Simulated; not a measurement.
# In4P4Pb2, PBE: a self-consistent calculation at fixed positions

Program: an electronic-structure code (development build), plane waves with its own PAW datasets. The cell is a crystal's, with a point defect. It was generated, and needn't be a real material.

## Input

Lengths are in Å, energies in eV and positions fractional. Keys for the starting density, mixing and convergence are left out.

```yaml
crystal:
  lattice:
    - [3.250661, 0.026989, -0.066815]
    - [1.577915, -5.80611, 0.021835]
    - [0.231604, 0.108998, -11.409269]
  atoms:
    - { symbol: In, position: [0.228231, 0.551867, 0.757529] }
    - { symbol: In, position: [0.768215, 0.439381, 0.256206] }
    - { symbol: P, position: [0.999116, 0.978149, 0.000224] }
    - { symbol: In, position: [0.954021, 0.015169, 0.503848] }
    - { symbol: Pb, position: [0.471375, 0.02621, 0.735829] }
    - { symbol: Pb, position: [0.494501, 0.960576, 0.255138] }
    - { symbol: P, position: [0.147762, 0.590021, 0.952758] }
    - { symbol: P, position: [0.812872, 0.382919, 0.453528] }
    - { symbol: In, position: [0.80391, 0.384357, 0.047452] }
    - { symbol: P, position: [0.198302, 0.605779, 0.53925] }
kpoints:
  mp_grid: { grid: [6, 3, 2], shift: [0.0, 0.5, 0.0] }
magnetization:
  spin_polarized: false
scf:
  occupations: { method: fermi_dirac }
  lower_state_search: "off"
hamiltonian:
  pseudopotentials: { kind: paw }
  xc: pbe
basis:
  ecutwfc: 420
```

## Result

- Free energy: -49220.2818 eV per cell, -4922.0282 eV per atom (its zero depends on the PAW datasets)
- Energy extrapolated to zero smearing: -49220.2118 eV per cell
- Valence electrons: 100
- k-points at the start of the run: 20
- Spin: not polarised

Electrons near each atom are the smooth valence density's integral over a sphere (radii in Å: In 1.40, P 1.39, Pb 1.40). The spheres may overlap, only waves up to 11 Å⁻¹ are summed, and the values aren't ionic charges.

| Atom | Electrons |
|---|---|
| In 1 | 11.71 |
| In 2 | 11.83 |
| P 3 | 4.36 |
| In 4 | 11.79 |
| Pb 5 | 12.05 |
| Pb 6 | 12.02 |
| P 7 | 5.17 |
| P 8 | 5.06 |
| In 9 | 12.13 |
| P 10 | 4.73 |

Long-wave Fourier components of the smooth valence density, as its integral over the cell times exp(-iG·r), in electrons:

| h k l | d, Å | Re | Im |
|---|---|---|---|
| 0 0 1 | 11.401 | -1.86 | -2.23 |
| 0 1 0 | 5.818 | -0.45 | -5.57 |
| 0 0 2 | 5.700 | -11.2 | -3.67 |
| 0 1 -1 | 5.222 | -7.00 | -4.54 |
| 0 1 1 | 5.144 | -20.1 | -1.08 |
| 0 1 -2 | 4.110 | 2.37 | -4.14 |
| 0 1 2 | 4.035 | -3.48 | -5.27 |
| 0 0 3 | 3.800 | 0.43 | -4.25 |
| 0 1 -3 | 3.209 | -1.09 | -6.64 |
| 0 1 3 | 3.155 | -10.0 | 1.67 |
| 1 0 0 | 3.142 | 1.08 | 6.43 |
| 1 1 0 | 3.116 | 1.91 | -5.70 |
| 1 0 1 | 3.064 | 17.4 | 2.82 |
| 1 1 1 | 3.032 | -23.7 | -7.17 |

This state isn't known to be the ground state.
